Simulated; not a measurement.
# Eu4Pd4Ge4, a composed functional: a self-consistent calculation at fixed positions

Program: an electronic-structure code (development build), plane waves with its own PAW datasets. The cell is strained, with displaced atoms. It was generated, and needn't be a real material.

## Input

Lengths are in Å, energies in eV and positions fractional. Keys for the starting density, mixing and convergence are left out.

```yaml
crystal:
  lattice:
    - [6.295939, 0.109098, 0.054228]
    - [0.108304, 6.39781, 0.028426]
    - [-2.455339, -0.011108, 7.042804]
  atoms:
    - { symbol: Eu, position: [0.323159, 0.153865, 0.130363] }
    - { symbol: Eu, position: [0.194828, 0.657048, 0.384886] }
    - { symbol: Eu, position: [0.694561, 0.873084, 0.885559] }
    - { symbol: Eu, position: [0.834539, 0.337975, 0.620671] }
    - { symbol: Pd, position: [0.910682, 0.077041, 0.297844] }
    - { symbol: Pd, position: [0.591674, 0.59102, 0.192681] }
    - { symbol: Pd, position: [0.057867, 0.906884, 0.687648] }
    - { symbol: Pd, position: [0.438539, 0.382873, 0.825853] }
    - { symbol: Ge, position: [0.322945, 0.1151, 0.56481] }
    - { symbol: Ge, position: [0.190162, 0.637406, 0.933323] }
    - { symbol: Ge, position: [0.692996, 0.845657, 0.458407] }
    - { symbol: Ge, position: [0.812701, 0.374367, 0.03639] }
kpoints:
  mp_grid: { grid: [3, 3, 3], shift: [0.0, 0.5, 0.0] }
magnetization:
  spin_polarized: false
scf:
  occupations: { method: gaussian, width: 0.2697 }
  lower_state_search: "off"
hamiltonian:
  pseudopotentials: { kind: paw }
  xc: { exchange: { b88: 0.77, slater: 0.23 }, correlation: lyp }
basis:
  ecutwfc: 420
```

## Result

- Free energy: -79729.2254 eV per cell, -6644.1021 eV per atom (its zero depends on the PAW datasets)
- Energy extrapolated to zero smearing: -79727.2729 eV per cell
- Valence electrons: 196
- k-points at the start of the run: 14
- Spin: not polarised

Electrons near each atom are the smooth valence density's integral over a sphere (radii in Å: Eu 1.40, Pd 1.40, Ge 1.40). The spheres may overlap, only waves up to 11 Å⁻¹ are summed, and the values aren't ionic charges.

| Atom | Electrons |
|---|---|
| Eu 1 | 14.69 |
| Eu 2 | 14.69 |
| Eu 3 | 14.71 |
| Eu 4 | 14.69 |
| Pd 5 | 17.30 |
| Pd 6 | 17.37 |
| Pd 7 | 17.45 |
| Pd 8 | 17.43 |
| Ge 9 | 12.97 |
| Ge 10 | 12.98 |
| Ge 11 | 13.05 |
| Ge 12 | 13.07 |

Long-wave Fourier components of the smooth valence density, as its integral over the cell times exp(-iG·r), in electrons:

| h k l | d, Å | Re | Im |
|---|---|---|---|
| 0 0 1 | 7.064 | 1.66 | 2.13 |
| 0 1 0 | 6.395 | 4.53 | 0.18 |
| 1 0 0 | 5.960 | 0.61 | 5.48 |
| 1 0 -1 | 5.510 | -25.8 | -1.08 |
| 0 1 1 | 4.761 | -22.7 | -3.50 |
| 0 1 -1 | 4.721 | -29.0 | -7.47 |
| 1 1 0 | 4.439 | 18.6 | 4.45 |
| 1 -1 0 | 4.285 | 18.8 | -3.54 |
| 1 1 -1 | 4.229 | 18.8 | 3.49 |
| 1 -1 -1 | 4.122 | -15.6 | 2.32 |
| 1 0 1 | 3.970 | -9.03 | 4.31 |
| 1 0 -2 | 3.585 | -3.09 | 3.60 |
| 0 0 2 | 3.532 | -1.97 | 0.85 |
| 1 1 1 | 3.417 | -18.6 | 2.54 |

This state isn't known to be the ground state.
